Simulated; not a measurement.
# HgC4F6, PBE with spin-orbit coupling: a self-consistent calculation at fixed positions

Program: an electronic-structure code (development build), plane waves with its own PAW datasets. The cell is strained, with displaced atoms. It was generated, and needn't be a real material.

## Input

Lengths are in Å, energies in eV and positions fractional. Keys for the starting density, mixing and convergence are left out.

```yaml
crystal:
  lattice:
    - [5.068263, -0.008407, 0.000426]
    - [-1.739077, 5.497019, -0.008112]
    - [-2.158897, -2.348121, 5.675661]
  atoms:
    - { symbol: Hg, position: [0.017304, 0.990823, 0.99856] }
    - { symbol: C, position: [0.213023, 0.142342, 0.815421] }
    - { symbol: C, position: [0.815081, 0.890075, 0.200923] }
    - { symbol: F, position: [0.361568, 0.999871, 0.74619] }
    - { symbol: F, position: [0.613483, 0.984846, 0.255101] }
    - { symbol: C, position: [0.192084, 0.317115, 0.729323] }
    - { symbol: C, position: [0.800067, 0.665802, 0.266573] }
    - { symbol: F, position: [0.34738, 0.419506, 0.640985] }
    - { symbol: F, position: [0.673166, 0.594164, 0.384232] }
    - { symbol: F, position: [0.021459, 0.442555, 0.788927] }
    - { symbol: F, position: [0.972838, 0.556782, 0.224816] }
kpoints:
  mp_grid: { grid: [4, 4, 3], shift: [0.5, 0.5, 0.5] }
magnetization:
  noncollinear: true
  spin_orbit: true
scf:
  occupations: { method: fermi_dirac }
hamiltonian:
  pseudopotentials: { kind: paw_fr }
  xc: pbe
basis:
  ecutwfc: 420
```

## Result

- Free energy: -19698.9596 eV per cell, -1790.8145 eV per atom (its zero depends on the PAW datasets)
- Energy extrapolated to zero smearing: -19698.9596 eV per cell
- Valence electrons: 78
- k-points at the start of the run: 24
- Spin: spinor wavefunctions, with every site's spin moment under 0.01 μB

Electrons near each atom are the smooth valence density's integral over a sphere (radii in Å: Hg 1.40, C 1.06, F 0.96). The spheres may overlap, only waves up to 11 Å⁻¹ are summed, and the values aren't ionic charges.

| Atom | Electrons |
|---|---|
| Hg 1 | 18.91 |
| C 2 | 4.96 |
| C 3 | 4.50 |
| F 4 | 6.83 |
| F 5 | 6.79 |
| C 6 | 5.94 |
| C 7 | 5.98 |
| F 8 | 6.98 |
| F 9 | 6.98 |
| F 10 | 6.82 |
| F 11 | 6.91 |

Long-wave Fourier components of the smooth valence density, as its integral over the cell times exp(-iG·r), in electrons:

| h k l | d, Å | Re | Im |
|---|---|---|---|
| 0 0 1 | 5.672 | 12.1 | 0.66 |
| 0 1 0 | 5.073 | 8.41 | 1.37 |
| 0 1 -1 | 4.809 | 3.52 | 0.50 |
| 1 0 -1 | 4.539 | -5.78 | -2.50 |
| 1 0 0 | 4.340 | 16.5 | -1.89 |
| 1 -1 0 | 4.312 | 16.7 | -3.23 |
| 1 -1 -1 | 3.629 | 8.71 | -2.87 |
| 1 -1 1 | 3.265 | 3.87 | -0.66 |
| 0 1 1 | 3.217 | 34.3 | -0.90 |
| 1 1 -1 | 3.181 | 5.55 | -1.49 |
| 1 0 -2 | 3.070 | 14.9 | -1.14 |
| 0 1 -2 | 3.018 | 13.5 | 1.34 |
| 1 0 1 | 2.889 | 41.3 | -2.65 |
| 0 0 2 | 2.836 | -15.4 | 1.46 |

This state isn't known to be the ground state.
